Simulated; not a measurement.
# As2Li2O6, PBE: a self-consistent calculation at fixed positions

Program: an electronic-structure code (development build), plane waves with its own PAW datasets. The cell is strained, with displaced atoms. It was generated, and needn't be a real material.

## Input

Lengths are in Å, energies in eV and positions fractional. Keys for the starting density, mixing and convergence are left out.

```yaml
crystal:
  lattice:
    - [2.393554, 4.196827, -0.058104]
    - [-2.368305, 4.18225, -0.041398]
    - [-0.024874, -2.849621, 4.800071]
  atoms:
    - { symbol: As, position: [0.315315, 0.371494, 0.012345] }
    - { symbol: As, position: [0.689784, 0.610314, 0.984374] }
    - { symbol: Li, position: [0.135339, 0.11955, 0.414847] }
    - { symbol: Li, position: [0.891755, 0.835573, 0.572191] }
    - { symbol: O, position: [0.272039, 0.574932, 0.813122] }
    - { symbol: O, position: [0.936422, 0.343117, 0.801863] }
    - { symbol: O, position: [0.587557, 0.88852, 0.776379] }
    - { symbol: O, position: [0.682432, 0.495583, 0.242448] }
    - { symbol: O, position: [0.072728, 0.659872, 0.241901] }
    - { symbol: O, position: [0.443682, 0.053311, 0.221443] }
kpoints:
  mp_grid: { grid: [5, 5, 4], shift: [0.0, 0.5, 0.5] }
magnetization:
  spin_polarized: false
scf:
  occupations: { method: fermi_dirac }
  lower_state_search: "off"
hamiltonian:
  pseudopotentials: { kind: paw }
  xc: pbe
basis:
  ecutwfc: 420
```

## Result

- Free energy: -13523.0519 eV per cell, -1352.3052 eV per atom (its zero depends on the PAW datasets)
- Energy extrapolated to zero smearing: -13523.0519 eV per cell
- Valence electrons: 72
- k-points at the start of the run: 50
- Spin: not polarised

Electrons near each atom are the smooth valence density's integral over a sphere (radii in Å: As 1.40, Li 1.40, O 0.95). The spheres may overlap, only waves up to 11 Å⁻¹ are summed, and the values aren't ionic charges.

| Atom | Electrons |
|---|---|
| As 1 | 16.71 |
| As 2 | 17.01 |
| Li 3 | 2.98 |
| Li 4 | 3.38 |
| O 5 | 5.93 |
| O 6 | 6.15 |
| O 7 | 5.67 |
| O 8 | 5.84 |
| O 9 | 5.92 |
| O 10 | 5.67 |

Long-wave Fourier components of the smooth valence density, as the integral over the cell of the density times exp(-iG·r), in electrons:

| h k l | d, Å | Re | Im |
|---|---|---|---|
| 0 0 1 | 4.766 | 26.4 | -0.72 |
| 1 1 -1 | 4.046 | -10.4 | -0.53 |
| 1 0 0 | 3.967 | -8.39 | 0.10 |
| 0 1 0 | 3.961 | -20.2 | 3.35 |
| 1 0 -1 | 3.617 | -8.71 | -2.43 |
| 0 1 -1 | 3.584 | -17.6 | -0.85 |
| 1 1 0 | 3.577 | -14.2 | -1.44 |
| 1 1 -2 | 2.751 | -7.32 | -0.21 |
| 0 1 1 | 2.695 | -17.9 | -1.54 |
| 1 0 1 | 2.685 | -11.3 | 0.73 |
| 2 1 -1 | 2.415 | 7.53 | -1.49 |
| 1 2 -1 | 2.402 | 11.3 | 1.75 |
| 0 0 2 | 2.383 | -1.70 | 4.57 |
| 1 -1 0 | 2.381 | 8.13 | -0.45 |

This state isn't known to be the ground state.
